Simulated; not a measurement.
# C8Ca4, a composed functional: a self-consistent calculation at fixed positions

Program: an electronic-structure code (development build), plane waves with its own PAW datasets. The cell is strained, with displaced atoms. It was generated, and needn't be a real material.

## Input

Lengths are in Å, energies in eV and positions fractional. Keys for the starting density, mixing and convergence are left out.

```yaml
crystal:
  lattice:
    - [4.25431787, 5.95042489, -0.00485853]
    - [4.27053354, -5.97683197, -0.01957004]
    - [0.1846682, 0.22965034, -4.00246437]
  atoms:
    - { symbol: C, position: [0.31238165, 0.06056304, 0.81435099] }
    - { symbol: C, position: [0.6884027, 0.93913869, 0.1936228] }
    - { symbol: Ca, position: [0.51498809, 0.23149686, 0.28609456] }
    - { symbol: Ca, position: [0.48264447, 0.76556712, 0.71654325] }
    - { symbol: Ca, position: [0.98549273, 0.76486497, 0.21637627] }
    - { symbol: Ca, position: [0.01670482, 0.23481338, 0.78469927] }
    - { symbol: C, position: [0.18886861, 0.94089241, 0.68339206] }
    - { symbol: C, position: [0.80889483, 0.05693528, 0.31308034] }
    - { symbol: C, position: [0.74836949, 0.43046098, 0.67779749] }
    - { symbol: C, position: [0.24783401, 0.56866855, 0.31467935] }
    - { symbol: C, position: [0.75014983, 0.56886745, 0.80444507] }
    - { symbol: C, position: [0.2489717, 0.42863692, 0.18668798] }
kpoints:
  mp_grid: { grid: [3, 3, 5], shift: [0.0, 0.0, 0.5] }
magnetization:
  spin_polarized: false
scf:
  occupations: { method: fermi_dirac }
  lower_state_search: "off"
hamiltonian:
  pseudopotentials: { kind: paw }
  xc: { exchange: r2scan, correlation: pbesol }
basis:
  ecutwfc: 500
```

## Result

- Free energy: -9319.9051 eV per cell, -776.6588 eV per atom (its zero depends on the PAW datasets)
- Energy extrapolated to zero smearing: -9319.9051 eV per cell
- Valence electrons: 72
- k-points at the start of the run: 23
- Spin: not polarised

Electrons near each atom are the smooth valence density's integral over a sphere (radii in Å: C 1.06, Ca 1.40). The spheres may overlap, only waves up to 11 Å⁻¹ are summed, and the values aren't ionic charges.

| Atom | Electrons |
|---|---|
| C 1 | 4.45 |
| C 2 | 4.56 |
| Ca 3 | 8.36 |
| Ca 4 | 8.35 |
| Ca 5 | 8.35 |
| Ca 6 | 8.35 |
| C 7 | 4.45 |
| C 8 | 4.56 |
| C 9 | 4.58 |
| C 10 | 4.53 |
| C 11 | 4.58 |
| C 12 | 4.53 |

Long-wave Fourier components of the smooth valence density, as its integral over the cell times exp(-iG·r), in electrons:

| h k l | d, Å | Re | Im |
|---|---|---|---|
| 0 1 0 | 6.950 | 3.78 | 0.00 |
| 1 0 0 | 6.903 | -0.04 | -0.19 |
| 1 -1 0 | 5.954 | -0.22 | -0.06 |
| 1 1 0 | 4.257 | -0.33 | 0.08 |
| 0 0 1 | 4.002 | -0.57 | -0.09 |
| 1 -2 0 | 3.608 | -0.02 | 0.09 |
| 2 -1 0 | 3.588 | 7.44 | 0.06 |
| 1 0 1 | 3.576 | 5.17 | -0.44 |
| 0 1 1 | 3.479 | 0.14 | -0.26 |
| 0 2 0 | 3.475 | -9.66 | -0.12 |
| 0 1 -1 | 3.458 | 0.06 | 0.19 |
| 2 0 0 | 3.451 | 5.29 | -0.19 |
| 1 -1 1 | 3.412 | -1.07 | 0.47 |
| 1 0 -1 | 3.358 | 1.84 | -0.28 |

This state isn't known to be the ground state.
